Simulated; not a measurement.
# CsCd4As3, HSE06: a self-consistent calculation at fixed positions

Program: an electronic-structure code (development build), plane waves with its own PAW datasets. The cell is strained, with displaced atoms. It was generated, and needn't be a real material.

## Input

Lengths are in Å, energies in eV and positions fractional. Keys for the starting density, mixing and convergence are left out.

```yaml
crystal:
  lattice:
    - [4.454217, 0.192849, -0.096759]
    - [0.192849, 4.541749, -0.097597]
    - [-0.231994, -0.234003, 10.63943]
  atoms:
    - { symbol: Cs, position: [0.987208, 0.000313, 0.47269] }
    - { symbol: Cd, position: [0.999737, 0.504237, 0.19208] }
    - { symbol: Cd, position: [0.455572, 0.986264, 0.158928] }
    - { symbol: Cd, position: [0.982861, 0.546318, 0.885078] }
    - { symbol: Cd, position: [0.523362, 0.984611, 0.84233] }
    - { symbol: As, position: [0.502618, 0.477487, 0.314352] }
    - { symbol: As, position: [0.518423, 0.545424, 0.69995] }
    - { symbol: As, position: [0.995722, 0.93731, 0.03818] }
kpoints:
  mp_grid: { grid: [3, 3, 1], shift: [0, 0, 0] }
magnetization:
  spin_polarized: false
scf:
  occupations: { method: fermi_dirac }
hamiltonian:
  pseudopotentials: { kind: paw }
  xc: hse06
basis:
  ecutwfc: 420
```

## Result

The hybrid ran on the mesh above. Its free energy and density were then corrected to a 4×4×2 mesh, by adding the change that a PBE run showed between the two meshes.

- Free energy: -53280.4901 eV per cell, -6660.0613 eV per atom (its zero depends on the PAW datasets)
- Valence electrons: 134
- k-points at the start of the run: 5
- Spin: not polarised

Electrons near each atom are the smooth valence density's integral over a sphere (radii in Å: Cs 1.40, Cd 1.40, As 1.40). The spheres may overlap, only waves up to 11 Å⁻¹ are summed, and the values aren't ionic charges.

| Atom | Electrons |
|---|---|
| Cs 1 | 6.70 |
| Cd 2 | 18.88 |
| Cd 3 | 18.87 |
| Cd 4 | 18.83 |
| Cd 5 | 18.76 |
| As 6 | 14.14 |
| As 7 | 13.96 |
| As 8 | 14.41 |

Long-wave Fourier components of the smooth valence density, as its integral over the cell times exp(-iG·r), in electrons:

| h k l | d, Å | Re | Im |
|---|---|---|---|
| 0 0 1 | 10.625 | 38.1 | -9.69 |
| 0 0 2 | 5.313 | -27.2 | 3.57 |
| 0 1 0 | 4.526 | -7.03 | 14.7 |
| 1 0 0 | 4.439 | -6.43 | 2.06 |
| 0 1 -1 | 4.227 | 21.0 | 8.19 |
| 1 0 -1 | 4.157 | 23.7 | 8.26 |
| 0 1 1 | 4.104 | 7.96 | 10.5 |
| 1 0 1 | 4.038 | 8.19 | -8.89 |
| 0 0 3 | 3.542 | -26.4 | 7.45 |
| 0 1 -2 | 3.517 | 25.5 | 10.8 |
| 1 0 -2 | 3.477 | 39.0 | 1.57 |
| 0 1 2 | 3.378 | 26.4 | -7.66 |
| 1 0 2 | 3.340 | 25.1 | -0.80 |
| 1 1 0 | 3.312 | -22.0 | 0.43 |

This state isn't known to be the ground state.
